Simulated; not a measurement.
# Pb3Au3Ho3F5Be2Rb, PBE: a self-consistent calculation at fixed positions

Program: an electronic-structure code (development build), plane waves with its own PAW datasets. The cell is a stack of two films. It was generated, and needn't be a real material.

## Input

Lengths are in Å, energies in eV and positions fractional. Keys for the starting density, mixing and convergence are left out.

```yaml
crystal:
  lattice:
    - [4.796408, 0.038999, -0.022041]
    - [2.324598, -4.087812, 0.049251]
    - [-0.086715, -0.272719, 19.358446]
  atoms:
    - { symbol: Pb, position: [0.994547, 0.566585, 0.055018] }
    - { symbol: Pb, position: [0.352651, 0.902195, 0.269127] }
    - { symbol: Pb, position: [0.673559, 0.251983, 0.481248] }
    - { symbol: Au, position: [0.328676, 0.91772, 0.104105] }
    - { symbol: Au, position: [0.66265, 0.237582, 0.322511] }
    - { symbol: Au, position: [0.002633, 0.575796, 0.536725] }
    - { symbol: Ho, position: [0.667798, 0.239185, 0.159731] }
    - { symbol: Ho, position: [0.98284, 0.58717, 0.378626] }
    - { symbol: Ho, position: [0.33063, 0.921255, 0.59251] }
    - { symbol: F, position: [0.368165, 0.43796, 0.823874] }
    - { symbol: F, position: [0.969671, 0.704383, 0.912396] }
    - { symbol: Be, position: [0.65709, 0.800066, 0.945924] }
    - { symbol: F, position: [0.714855, 0.771075, 0.703691] }
    - { symbol: F, position: [0.424867, 0.133258, 0.933275] }
    - { symbol: Be, position: [0.316004, 0.484038, 0.901116] }
    - { symbol: F, position: [0.520785, 0.585272, 0.929875] }
    - { symbol: Rb, position: [0.062623, 0.112668, 0.759587] }
kpoints:
  mp_grid: { grid: [4, 5, 1], shift: [0.5, 0.5, 0.0] }
magnetization:
  spin_polarized: false
scf:
  occupations: { method: fermi_dirac }
  lower_state_search: "off"
hamiltonian:
  pseudopotentials: { kind: paw }
  xc: pbe
basis:
  ecutwfc: 420
```

## Result

- Free energy: -116625.8000 eV per cell, -6860.3412 eV per atom (its zero depends on the PAW datasets)
- Energy extrapolated to zero smearing: -116624.6721 eV per cell
- Valence electrons: 210
- k-points at the start of the run: 10
- Spin: not polarised

Electrons near each atom are the smooth valence density's integral over a sphere (radii in Å: Pb 1.40, Au 1.40, Ho 1.40, F 0.96, Be 1.31, Rb 1.40). The spheres may overlap, only waves up to 11 Å⁻¹ are summed, and the values aren't ionic charges.

| Atom | Electrons |
|---|---|
| Pb 1 | 12.13 |
| Pb 2 | 12.08 |
| Pb 3 | 12.10 |
| Au 4 | 17.91 |
| Au 5 | 17.94 |
| Au 6 | 17.93 |
| Ho 7 | 18.91 |
| Ho 8 | 18.94 |
| Ho 9 | 18.90 |
| F 10 | 6.77 |
| F 11 | 6.87 |
| Be 12 | 6.15 |
| F 13 | 6.63 |
| F 14 | 6.87 |
| Be 15 | 7.11 |
| F 16 | 6.90 |
| Rb 17 | 7.44 |

Long-wave Fourier components of the smooth valence density, as its integral over the cell times exp(-iG·r), in electrons:

| h k l | d, Å | Re | Im |
|---|---|---|---|
| 0 0 1 | 19.352 | -11.5 | -31.5 |
| 0 0 2 | 9.676 | 16.2 | -7.92 |
| 0 0 3 | 6.451 | -6.23 | 6.33 |
| 0 0 4 | 4.838 | -26.0 | -26.3 |
| 1 0 0 | 4.188 | -7.12 | 0.78 |
| 1 0 -1 | 4.112 | -36.9 | -16.3 |
| 0 1 0 | 4.105 | -2.87 | 4.59 |
| 1 1 0 | 4.095 | -8.61 | 3.58 |
| 1 0 1 | 4.075 | -0.35 | -2.64 |
| 0 1 1 | 4.040 | -13.2 | -3.64 |
| 1 1 1 | 4.012 | 15.5 | -18.3 |
| 1 1 -1 | 4.000 | -0.59 | 13.8 |
| 0 1 -1 | 3.993 | 25.2 | 0.70 |
| 1 0 -2 | 3.874 | 33.8 | -16.9 |

This state isn't known to be the ground state.
